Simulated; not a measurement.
# BiSrF6Pd2, r2SCAN: a self-consistent calculation at fixed positions

Program: an electronic-structure code (development build), plane waves with its own PAW datasets. The cell is a known structure type with other elements put in, then strained and with its atoms displaced. It was generated, and needn't be a real material.

## Input

Lengths are in Å, energies in eV and positions fractional. Keys for the starting density, mixing and convergence are left out.

```yaml
crystal:
  lattice:
    - [0.115598, 4.165398, 4.086353]
    - [4.127815, 0.098845, 4.103106]
    - [4.204873, 4.259209, 0.021787]
  atoms:
    - { symbol: Bi, position: [0.006357, 0.00061, 0.005764] }
    - { symbol: Sr, position: [0.501564, 0.503916, 0.492681] }
    - { symbol: F, position: [0.771037, 0.216003, 0.240782] }
    - { symbol: F, position: [0.247112, 0.750622, 0.233773] }
    - { symbol: F, position: [0.232353, 0.737666, 0.772407] }
    - { symbol: F, position: [0.767697, 0.218673, 0.771401] }
    - { symbol: F, position: [0.244065, 0.216168, 0.765789] }
    - { symbol: F, position: [0.755907, 0.746971, 0.269362] }
    - { symbol: Pd, position: [0.237676, 0.273193, 0.231784] }
    - { symbol: Pd, position: [0.731464, 0.744993, 0.758734] }
kpoints:
  mp_grid: { grid: [4, 4, 4], shift: [0.5, 0.5, 0.0] }
magnetization:
  spin_polarized: false
scf:
  occupations: { method: fermi_dirac, width: 0.0233 }
  lower_state_search: "off"
hamiltonian:
  pseudopotentials: { kind: paw }
  xc: r2scan
basis:
  ecutwfc: 500
```

## Result

- Free energy: -34791.7725 eV per cell, -3479.1772 eV per atom (its zero depends on the PAW datasets)
- Energy extrapolated to zero smearing: -34791.7644 eV per cell
- Valence electrons: 103
- k-points at the start of the run: 32
- Spin: not polarised

Electrons near each atom are the smooth valence density's integral over a sphere (radii in Å: Bi 1.40, Sr 1.40, F 0.96, Pd 1.40). The spheres may overlap, only waves up to 11 Å⁻¹ are summed, and the values aren't ionic charges.

| Atom | Electrons |
|---|---|
| Bi 1 | 13.90 |
| Sr 2 | 8.59 |
| F 3 | 6.89 |
| F 4 | 6.85 |
| F 5 | 6.81 |
| F 6 | 6.81 |
| F 7 | 6.88 |
| F 8 | 6.83 |
| Pd 9 | 17.05 |
| Pd 10 | 17.05 |

Long-wave Fourier components of the smooth valence density, as its integral over the cell times exp(-iG·r), in electrons:

| h k l | d, Å | Re | Im |
|---|---|---|---|
| 1 1 1 | 4.845 | 8.16 | -0.74 |
| 0 0 1 | 4.810 | 9.17 | -0.69 |
| 0 1 0 | 4.694 | 4.64 | 0.72 |
| 1 0 0 | 4.668 | 6.18 | -0.46 |
| 1 0 1 | 4.160 | 0.74 | -5.38 |
| 0 1 1 | 4.105 | 0.46 | 0.32 |
| 1 1 0 | 4.084 | 0.55 | -0.91 |
| 1 1 2 | 2.992 | 25.0 | -0.16 |
| 2 1 1 | 2.915 | 24.3 | 3.92 |
| 0 1 -1 | 2.913 | 24.4 | -3.62 |
| 1 2 1 | 2.909 | 24.9 | -2.76 |
| 1 0 -1 | 2.882 | 24.3 | -0.58 |
| 1 -1 0 | 2.856 | 24.1 | 5.16 |
| 2 1 2 | 2.537 | 3.01 | -1.09 |

This state isn't known to be the ground state.
